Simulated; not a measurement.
# Ba3Si2As2, a composed functional: a self-consistent calculation at fixed positions

Program: an electronic-structure code (development build), plane waves with its own PAW datasets. The cell is a known structure type with other elements put in, at an estimated volume. It was generated, and needn't be a real material.

## Input

Lengths are in Å, energies in eV and positions fractional. Keys for the starting density, mixing and convergence are left out.

```yaml
crystal:
  lattice:
    - [0.0, 0.0, 5.246962]
    - [4.341316, 0.0, 0.0]
    - [2.170658, 10.10461, -2.623481]
  atoms:
    - { symbol: Ba, position: [0.0, 0.5, 0.0] }
    - { symbol: Si, position: [0.3665, 0.6335, 0.733] }
    - { symbol: Si, position: [0.6335, 0.3665, 0.267] }
    - { symbol: As, position: [0.4357, 0.0643, 0.8714] }
    - { symbol: As, position: [0.5643, 0.9357, 0.1286] }
    - { symbol: Ba, position: [0.185, 0.815, 0.37] }
    - { symbol: Ba, position: [0.815, 0.185, 0.63] }
kpoints:
  mp_grid: { grid: [4, 4, 2], shift: [0.5, 0.0, 0.5] }
magnetization:
  spin_polarized: false
scf:
  occupations: { method: methfessel_paxton, width: 0.0549 }
  lower_state_search: "off"
hamiltonian:
  pseudopotentials: { kind: paw }
  xc:
    exchange: { pbe: { weight: 1.0, kappa: 0.884, mu: 0.2031 } }
    correlation: { pbe: { weight: 1.0, beta: 0.0509 } }
basis:
  ecutwfc: 420
```

## Result

- Free energy: -28809.0730 eV per cell, -4115.5819 eV per atom (its zero depends on the PAW datasets)
- Energy extrapolated to zero smearing: -28809.0732 eV per cell
- Valence electrons: 68
- k-points at the start of the run: 16
- Spin: not polarised

Electrons near each atom are the smooth valence density's integral over a sphere (radii in Å: Ba 1.40, Si 1.40, As 1.40). The spheres may overlap, only waves up to 11 Å⁻¹ are summed, and the values aren't ionic charges.

| Atom | Electrons |
|---|---|
| Ba 1 | 7.35 |
| Si 2 | 3.08 |
| Si 3 | 3.08 |
| As 4 | 14.02 |
| As 5 | 14.02 |
| Ba 6 | 7.36 |
| Ba 7 | 7.36 |

Long-wave Fourier components of the smooth valence density, as its integral over the cell times exp(-iG·r), in electrons:

| h k l | d, Å | Re | Im |
|---|---|---|---|
| 0 0 1 | 10.105 | 15.9 | 0.00 |
| 1 0 0 | 5.079 | -15.5 | 0.00 |
| 1 0 -1 | 5.079 | -15.5 | 0.00 |
| 0 0 2 | 5.052 | -0.90 | 0.00 |
| 0 1 0 | 4.245 | 18.1 | 0.00 |
| 0 1 1 | 4.245 | 18.1 | 0.00 |
| 1 0 1 | 4.139 | -9.73 | 0.00 |
| 1 0 -2 | 4.139 | -9.74 | 0.00 |
| 0 1 2 | 3.649 | -2.41 | 0.00 |
| 0 1 -1 | 3.649 | -2.40 | 0.00 |
| 0 0 3 | 3.368 | -4.59 | 0.00 |
| 1 1 0 | 3.345 | -14.6 | 0.00 |
| 1 -1 -1 | 3.345 | -14.5 | 0.00 |
| 1 0 2 | 3.202 | 20.9 | 0.00 |

This state isn't known to be the ground state.
